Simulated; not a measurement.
# Cd4Tl4Eu4, a composed functional: a self-consistent calculation at fixed positions

Program: an electronic-structure code (development build), plane waves with its own PAW datasets. The cell is a known structure type with other elements put in, at an estimated volume. It was generated, and needn't be a real material.

## Input

Lengths are in Å, energies in eV and positions fractional. Keys for the starting density, mixing and convergence are left out.

```yaml
crystal:
  lattice:
    - [8.029535, 0.0, 0.0]
    - [0.0, 4.734401, 0.0]
    - [0.0, 0.0, 9.297639]
  atoms:
    - { symbol: Cd, position: [0.14035, 0.25, 0.06277] }
    - { symbol: Cd, position: [0.35965, 0.75, 0.56277] }
    - { symbol: Cd, position: [0.64035, 0.25, 0.43723] }
    - { symbol: Cd, position: [0.85965, 0.75, 0.93723] }
    - { symbol: Tl, position: [0.2651, 0.25, 0.37271] }
    - { symbol: Tl, position: [0.2349, 0.75, 0.87271] }
    - { symbol: Tl, position: [0.7651, 0.25, 0.12729] }
    - { symbol: Tl, position: [0.7349, 0.75, 0.62729] }
    - { symbol: Eu, position: [0.033, 0.25, 0.68027] }
    - { symbol: Eu, position: [0.467, 0.75, 0.18027] }
    - { symbol: Eu, position: [0.533, 0.25, 0.81973] }
    - { symbol: Eu, position: [0.967, 0.75, 0.31973] }
kpoints:
  mp_grid: { grid: [3, 4, 2], shift: [0.0, 0.0, 0.5] }
magnetization:
  spin_polarized: false
scf:
  occupations: { method: fermi_dirac }
  lower_state_search: "off"
hamiltonian:
  pseudopotentials: { kind: paw }
  xc:
    exchange: { pbe: { weight: 1.0, kappa: 1.087, mu: 0.1567 } }
    correlation: pbe
basis:
  ecutwfc: 420
```

## Result

- Free energy: -112948.3954 eV per cell, -9412.3663 eV per atom (its zero depends on the PAW datasets)
- Energy extrapolated to zero smearing: -112946.5407 eV per cell
- Valence electrons: 200
- k-points at the start of the run: 6
- Spin: not polarised

Electrons near each atom are the smooth valence density's integral over a sphere (radii in Å: Cd 1.40, Tl 1.40, Eu 1.40). The spheres may overlap, only waves up to 11 Å⁻¹ are summed, and the values aren't ionic charges.

| Atom | Electrons |
|---|---|
| Cd 1 | 18.68 |
| Cd 2 | 18.68 |
| Cd 3 | 18.68 |
| Cd 4 | 18.68 |
| Tl 5 | 11.38 |
| Tl 6 | 11.38 |
| Tl 7 | 11.38 |
| Tl 8 | 11.38 |
| Eu 9 | 14.66 |
| Eu 10 | 14.66 |
| Eu 11 | 14.66 |
| Eu 12 | 14.66 |

Long-wave Fourier components of the smooth valence density, as its integral over the cell times exp(-iG·r), in electrons:

| h k l | d, Å | Re | Im |
|---|---|---|---|
| 1 0 1 | 6.077 | 21.2 | 0.00 |
| 1 0 -1 | 6.077 | 21.2 | 0.00 |
| 0 0 2 | 4.649 | 13.0 | 0.00 |
| 0 1 1 | 4.219 | -7.14 | 0.00 |
| 0 1 -1 | 4.219 | 7.14 | 0.00 |
| 1 0 2 | 4.023 | -6.34 | 0.00 |
| 1 0 -2 | 4.023 | 6.34 | 0.00 |
| 2 0 0 | 4.015 | -3.75 | 0.00 |
| 1 1 1 | 3.735 | -16.0 | 0.00 |
| 1 1 -1 | 3.735 | -16.0 | 0.00 |
| 1 -1 1 | 3.735 | 16.0 | 0.00 |
| 1 -1 -1 | 3.735 | 16.0 | 0.00 |
| 2 0 1 | 3.686 | -1.85 | 0.00 |
| 2 0 -1 | 3.686 | 1.85 | 0.00 |

This state isn't known to be the ground state.
